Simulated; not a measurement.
# O4V2, PBE: a self-consistent calculation at fixed positions

Program: an electronic-structure code (development build), plane waves with its own PAW datasets. The cell is a known structure type with other elements put in, at an estimated volume. It was generated, and needn't be a real material.

## Input

Lengths are in Å, energies in eV and positions fractional. Keys for the starting density, mixing and convergence are left out.

```yaml
crystal:
  lattice:
    - [4.49276, 0.0, 0.0]
    - [0.0, 4.49276, 0.0]
    - [0.0, 0.0, 3.092588]
  atoms:
    - { symbol: O, position: [0.307, 0.307, 0.0] }
    - { symbol: O, position: [0.193, 0.807, 0.5] }
    - { symbol: O, position: [0.693, 0.693, 0.0] }
    - { symbol: O, position: [0.807, 0.193, 0.5] }
    - { symbol: V, position: [0.0, 0.0, 0.0], spin: 2, spin_axis: [-0.44066, -0.66353, 0.60461] }
    - { symbol: V, position: [0.5, 0.5, 0.5], spin: 2, spin_axis: [0.39337, 0.4748, 0.78729] }
kpoints:
  mp_grid: { grid: [4, 4, 6], shift: [0.0, 0.0, 0.0] }
magnetization:
  noncollinear: true
  spin_orbit: false
scf:
  occupations: { method: fermi_dirac }
hamiltonian:
  pseudopotentials: { kind: paw }
  xc: pbe
basis:
  ecutwfc: 420
```

## Result

- Free energy: -8098.4133 eV per cell, -1349.7355 eV per atom (its zero depends on the PAW datasets)
- Energy extrapolated to zero smearing: -8098.3299 eV per cell
- Valence electrons: 50
- k-points at the start of the run: 24
- Spin: spinor wavefunctions
- Total spin moment of the cell: about (-0.1, -0.3, 2.0) μB

Electrons near each atom are the smooth valence density's integral over a sphere (radii in Å: O 0.95, V 1.40). The spheres may overlap, only waves up to 11 Å⁻¹ are summed, and the values aren't ionic charges. The spin moments are the program's own, under a smooth weight round each atom that overlaps its neighbours', so an atom can show some of a neighbour's spin and they needn't add up to the total.

| Atom | Electrons | Spin moment (x, y, z), μB |
|---|---|---|
| O 1 | 5.70 | 0.00, -0.01, 0.09 |
| O 2 | 5.70 | 0.00, -0.01, 0.09 |
| O 3 | 5.70 | 0.00, -0.01, 0.09 |
| O 4 | 5.70 | 0.00, -0.01, 0.09 |
| V 5 | 12.97 | -0.03, -0.13, 0.97 |
| V 6 | 12.97 | -0.03, -0.13, 0.97 |

Long-wave Fourier components of the smooth valence density, as its integral over the cell times exp(-iG·r), in electrons:

| h k l | d, Å | Re | Im |
|---|---|---|---|
| 1 1 0 | 3.177 | 19.2 | 0.00 |
| 1 -1 0 | 3.177 | 19.2 | 0.00 |
| 0 1 1 | 2.547 | 8.85 | 0.00 |
| 0 1 -1 | 2.547 | 8.85 | 0.00 |
| 1 0 1 | 2.547 | 8.85 | 0.00 |
| 1 0 -1 | 2.547 | 8.85 | 0.00 |
| 0 2 0 | 2.246 | 2.40 | 0.00 |
| 2 0 0 | 2.246 | 2.40 | 0.00 |
| 1 1 1 | 2.216 | -12.1 | 0.00 |
| 1 1 -1 | 2.216 | -12.1 | 0.00 |
| 1 -1 1 | 2.216 | 12.1 | 0.00 |
| 1 -1 -1 | 2.216 | 12.1 | 0.00 |
| 1 2 0 | 2.009 | 7.49 | 0.00 |
| 1 -2 0 | 2.009 | -7.49 | 0.00 |

This state isn't known to be the ground state.
